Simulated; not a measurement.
# EuSi2Al2, a composed functional: a self-consistent calculation at fixed positions

Program: an electronic-structure code (development build), plane waves with its own PAW datasets. The cell matches entry 1519097 of the Crystallography Open Database, at 0.990 times its volume per atom.

## Input

Lengths are in Å, energies in eV and positions fractional. Keys for the starting density, mixing and convergence are left out.

```yaml
crystal:
  lattice:
    - [2.083254, 3.6083, 0.0]
    - [-2.083254, 3.6083, 0.0]
    - [0.0, 0.0, 7.23384]
  atoms:
    - { symbol: Eu, position: [0.0, 0.0, 0.0] }
    - { symbol: Si, position: [0.33333, 0.33334, 0.2617] }
    - { symbol: Si, position: [0.66667, 0.66666, 0.7383] }
    - { symbol: Al, position: [0.33333, 0.33334, 0.6298] }
    - { symbol: Al, position: [0.66667, 0.66666, 0.3702] }
kpoints:
  mp_grid: { grid: [5, 5, 3], shift: [0.0, 0.0, 0.5] }
magnetization:
  spin_polarized: false
scf:
  occupations: { method: fermi_dirac }
  lower_state_search: "off"
hamiltonian:
  pseudopotentials: { kind: paw }
  xc: { exchange: { pbe: 0.68, b88: 0.32 }, correlation: lda }
basis:
  ecutwfc: 420
```

## Result

- Free energy: -11248.4221 eV per cell, -2249.6844 eV per atom (its zero depends on the PAW datasets)
- Energy extrapolated to zero smearing: -11248.1919 eV per cell
- Valence electrons: 31
- k-points at the start of the run: 12
- Spin: not polarised

Electrons near each atom are the smooth valence density's integral over a sphere (radii in Å: Eu 1.40, Si 1.40, Al 1.40). The spheres may overlap, only waves up to 11 Å⁻¹ are summed, and the values aren't ionic charges.

| Atom | Electrons |
|---|---|
| Eu 1 | 14.78 |
| Si 2 | 3.50 |
| Si 3 | 3.50 |
| Al 4 | 2.12 |
| Al 5 | 2.12 |

Long-wave Fourier components of the smooth valence density, as its integral over the cell times exp(-iG·r), in electrons:

| h k l | d, Å | Re | Im |
|---|---|---|---|
| 0 0 1 | 7.234 | 11.5 | 0.00 |
| 0 0 2 | 3.617 | 7.48 | 0.00 |
| 0 1 0 | 3.608 | 8.42 | 0.00 |
| 1 0 0 | 3.608 | 8.42 | 0.00 |
| 1 1 0 | 3.608 | 8.42 | 0.00 |
| 0 1 1 | 3.229 | 9.26 | 0.00 |
| 0 1 -1 | 3.229 | 12.4 | 0.00 |
| 1 0 1 | 3.229 | 9.26 | 0.00 |
| 1 0 -1 | 3.229 | 12.4 | 0.00 |
| 1 1 1 | 3.229 | 12.4 | 0.00 |
| 1 1 -1 | 3.229 | 9.26 | 0.00 |
| 0 1 2 | 2.554 | 8.76 | 0.00 |
| 0 1 -2 | 2.554 | 9.06 | 0.00 |
| 1 0 2 | 2.554 | 8.76 | 0.00 |

A later search on this cell and these settings reached a state 14 meV per atom lower, so the state above isn't the ground state.
